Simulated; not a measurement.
# NdGa4, PBE with spin-orbit coupling: a self-consistent calculation at fixed positions

Program: an electronic-structure code (development build), plane waves with its own PAW datasets. The cell is a known structure type with other elements put in, then strained and with its atoms displaced. It was generated, and needn't be a real material.

## Input

Lengths are in Å, energies in eV and positions fractional. Keys for the starting density, mixing and convergence are left out.

```yaml
crystal:
  lattice:
    - [3.259153, 3.304603, -0.070879]
    - [3.190426, -3.235658, 0.04317]
    - [3.139489, 0.132799, -5.664194]
  atoms:
    - { symbol: Nd, position: [0.003315, 0.004283, 0.019248], spin: 3, spin_axis: [0.70211, 0.7119, -0.01527] }
    - { symbol: Ga, position: [0.595544, 0.596916, 0.746275] }
    - { symbol: Ga, position: [0.377761, 0.391338, 0.227017] }
    - { symbol: Ga, position: [0.256966, 0.794408, 0.46103] }
    - { symbol: Ga, position: [0.729221, 0.26376, 0.511535] }
kpoints:
  mp_grid: { grid: [4, 4, 3], shift: [0.5, 0.5, 0.5] }
magnetization:
  noncollinear: true
  spin_orbit: true
scf:
  occupations: { method: cold, width: 0.0858 }
hamiltonian:
  pseudopotentials: { kind: paw_fr }
  xc: pbe
basis:
  ecutwfc: 420
```

## Result

- Free energy: -22472.1907 eV per cell, -4494.4381 eV per atom (its zero depends on the PAW datasets)
- Energy extrapolated to zero smearing: -22472.1912 eV per cell
- Valence electrons: 66
- k-points at the start of the run: 48
- Spin: spinor wavefunctions
- Total spin moment of the cell: about (-2.7, -1.4, 2.0) μB

Electrons near each atom are the smooth valence density's integral over a sphere (radii in Å: Nd 1.40, Ga 1.40). The spheres may overlap, only waves up to 11 Å⁻¹ are summed, and the values aren't ionic charges. The spin moments are the program's own, under a smooth weight round each atom that overlaps its neighbours', so an atom can show some of a neighbour's spin and they needn't add up to the total.

| Atom | Electrons | Spin moment (x, y, z), μB |
|---|---|---|
| Nd 1 | 11.45 | -2.36, -1.20, 1.79 |
| Ga 2 | 11.97 | 0.01, 0.00, 0.00 |
| Ga 3 | 12.00 | 0.00, 0.00, 0.00 |
| Ga 4 | 11.92 | 0.00, 0.00, 0.00 |
| Ga 5 | 11.93 | 0.00, 0.00, 0.00 |

Long-wave Fourier components of the smooth valence density, as its integral over the cell times exp(-iG·r), in electrons:

| h k l | d, Å | Re | Im |
|---|---|---|---|
| 0 0 1 | 5.648 | -10.5 | -3.17 |
| 1 0 1 | 4.318 | -6.62 | -3.97 |
| 1 0 0 | 4.268 | -9.10 | -1.67 |
| 0 1 0 | 4.261 | -5.80 | -1.24 |
| 0 1 1 | 4.167 | -3.39 | -3.13 |
| 1 -1 0 | 3.268 | 7.64 | -3.35 |
| 1 1 1 | 3.224 | 6.32 | 3.57 |
| 1 0 2 | 2.948 | 22.4 | 2.29 |
| 0 1 -1 | 2.946 | 12.0 | 1.36 |
| 1 0 -1 | 2.901 | 21.1 | 0.44 |
| 1 -1 1 | 2.873 | 24.6 | 4.89 |
| 0 1 2 | 2.854 | 14.6 | 0.98 |
| 0 0 2 | 2.824 | 5.09 | -1.56 |
| 1 1 0 | 2.814 | 27.3 | -2.16 |

This state isn't known to be the ground state. An open f shell has many self-consistent states, and a run often ends in a higher one.
